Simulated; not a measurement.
# MgPbLi2, r2SCAN: a self-consistent calculation at fixed positions

Program: an electronic-structure code (development build), plane waves with its own PAW datasets. The cell matches entry 1522014 of the Crystallography Open Database, at 1.009 times its volume per atom.

## Input

Lengths are in Å, energies in eV and positions fractional. Keys for the starting density, mixing and convergence are left out.

```yaml
crystal:
  lattice:
    - [0.0, 3.400843, 3.400843]
    - [3.400843, 0.0, 3.400843]
    - [3.400843, 3.400843, 0.0]
  atoms:
    - { symbol: Mg, position: [0.0, 0.0, 0.0] }
    - { symbol: Pb, position: [0.5, 0.5, 0.5] }
    - { symbol: Li, position: [0.25, 0.25, 0.25] }
    - { symbol: Li, position: [0.75, 0.75, 0.75] }
kpoints:
  mp_grid: { grid: [5, 5, 5], shift: [0.0, 0.0, 0.0] }
magnetization:
  spin_polarized: false
scf:
  occupations: { method: fermi_dirac }
  lower_state_search: "off"
hamiltonian:
  pseudopotentials: { kind: paw }
  xc: r2scan
basis:
  ecutwfc: 500
```

## Result

- Free energy: -14258.7410 eV per cell, -3564.6852 eV per atom (its zero depends on the PAW datasets)
- Energy extrapolated to zero smearing: -14258.7196 eV per cell
- Valence electrons: 30
- k-points at the start of the run: 10
- Spin: not polarised

Electrons near each atom are the smooth valence density's integral over a sphere (radii in Å: Mg 1.40, Pb 1.40, Li 1.40). The spheres may overlap, only waves up to 11 Å⁻¹ are summed, and the values aren't ionic charges.

| Atom | Electrons |
|---|---|
| Mg 1 | 8.78 |
| Pb 2 | 12.13 |
| Li 3 | 2.69 |
| Li 4 | 2.69 |

Long-wave Fourier components of the smooth valence density, as its integral over the cell times exp(-iG·r), in electrons:

| h k l | d, Å | Re | Im |
|---|---|---|---|
| 0 0 1 | 3.927 | -1.70 | 0.00 |
| 0 1 0 | 3.927 | -1.70 | 0.00 |
| 1 0 0 | 3.927 | -1.70 | 0.00 |
| 1 1 1 | 3.927 | -1.70 | 0.00 |
| 0 1 1 | 3.401 | 12.0 | 0.00 |
| 1 0 1 | 3.401 | 12.0 | 0.00 |
| 1 1 0 | 3.401 | 12.0 | 0.00 |
| 0 1 -1 | 2.405 | 15.2 | 0.00 |
| 1 0 -1 | 2.405 | 15.2 | 0.00 |
| 1 1 2 | 2.405 | 15.2 | 0.00 |
| 1 2 1 | 2.405 | 15.2 | 0.00 |
| 1 -1 0 | 2.405 | 15.2 | 0.00 |
| 2 1 1 | 2.405 | 15.2 | 0.00 |
| 0 1 2 | 2.051 | 1.47 | 0.00 |

This state isn't known to be the ground state.
